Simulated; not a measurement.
# La2Fe2As2O2, r2SCAN: a self-consistent calculation at fixed positions

Program: an electronic-structure code (development build), plane waves with its own PAW datasets. The cell is a slab in vacuum. It was generated, and needn't be a real material.

## Input

Lengths are in Å, energies in eV and positions fractional. Keys for the starting density, mixing and convergence are left out.

```yaml
crystal:
  lattice:
    - [3.964296, 0.0, 0.0]
    - [-0.019525, 3.93489, 0.0]
    - [0.0, 0.0, 18.587178]
  atoms:
    - { symbol: La, position: [0.236512, 0.237419, 0.3257] }
    - { symbol: La, position: [0.744848, 0.781854, 0.20299] }
    - { symbol: Fe, position: [0.73921, 0.208224, 0.027767], spin: 4.0 }
    - { symbol: Fe, position: [0.247863, 0.771529, 0.042325], spin: 4.0 }
    - { symbol: As, position: [0.248461, 0.259336, 0.101731] }
    - { symbol: As, position: [0.713009, 0.767412, 0.420613] }
    - { symbol: O, position: [0.778031, 0.273597, 0.267122] }
    - { symbol: O, position: [0.231221, 0.747889, 0.263263] }
kpoints:
  mp_grid: { grid: [5, 5, 1], shift: [0.5, 0.5, 0.0] }
magnetization:
  spin_polarized: true
scf:
  occupations: { method: cold, width: 0.0122 }
hamiltonian:
  pseudopotentials: { kind: paw }
  xc: r2scan
basis:
  ecutwfc: 500
```

## Result

- Free energy: -32371.8307 eV per cell, -4046.4788 eV per atom (its zero depends on the PAW datasets)
- Energy extrapolated to zero smearing: -32371.8307 eV per cell
- Valence electrons: 96
- k-points at the start of the run: 13
- Spin: collinear
- Total spin moment of the cell: about 7.5 μB

Electrons near each atom are the smooth valence density's integral over a sphere (radii in Å: La 1.40, Fe 1.40, As 1.40, O 0.95). The spheres may overlap, only waves up to 11 Å⁻¹ are summed, and the values aren't ionic charges. The spin moments are the program's own, from other spheres that don't overlap.

| Atom | Electrons | Spin moment, μB |
|---|---|---|
| La 1 | 8.47 | 0.03 |
| La 2 | 8.41 | 0.00 |
| Fe 3 | 15.27 | 3.10 |
| Fe 4 | 15.59 | 2.81 |
| As 5 | 14.59 | 0.00 |
| As 6 | 13.75 | 1.06 |
| O 7 | 5.85 | 0.03 |
| O 8 | 5.83 | 0.03 |

Long-wave Fourier components of the smooth valence density, as the integral over the cell of the density times exp(-iG·r), in electrons:

| h k l | d, Å | Re | Im |
|---|---|---|---|
| 0 0 1 | 18.587 | 26.8 | -54.3 |
| 0 0 2 | 9.294 | 14.3 | -10.0 |
| 0 0 3 | 6.196 | 22.2 | -26.6 |
| 0 0 4 | 4.647 | 11.9 | -20.5 |
| 1 0 0 | 3.964 | -1.47 | -0.54 |
| 0 1 0 | 3.935 | 6.54 | 0.24 |
| 1 0 1 | 3.877 | -1.08 | -15.3 |
| 1 0 -1 | 3.877 | 3.65 | -14.4 |
| 0 1 1 | 3.850 | 3.67 | -16.7 |
| 0 1 -1 | 3.850 | 3.45 | -12.9 |
| 0 0 5 | 3.717 | 5.79 | -33.9 |
| 1 0 2 | 3.646 | -18.6 | 0.99 |
| 1 0 -2 | 3.646 | 11.3 | 3.65 |
| 0 1 2 | 3.623 | -5.88 | 0.11 |

A later search on this cell and these settings reached a state 2.3 meV per atom lower, so the state above isn't the ground state.
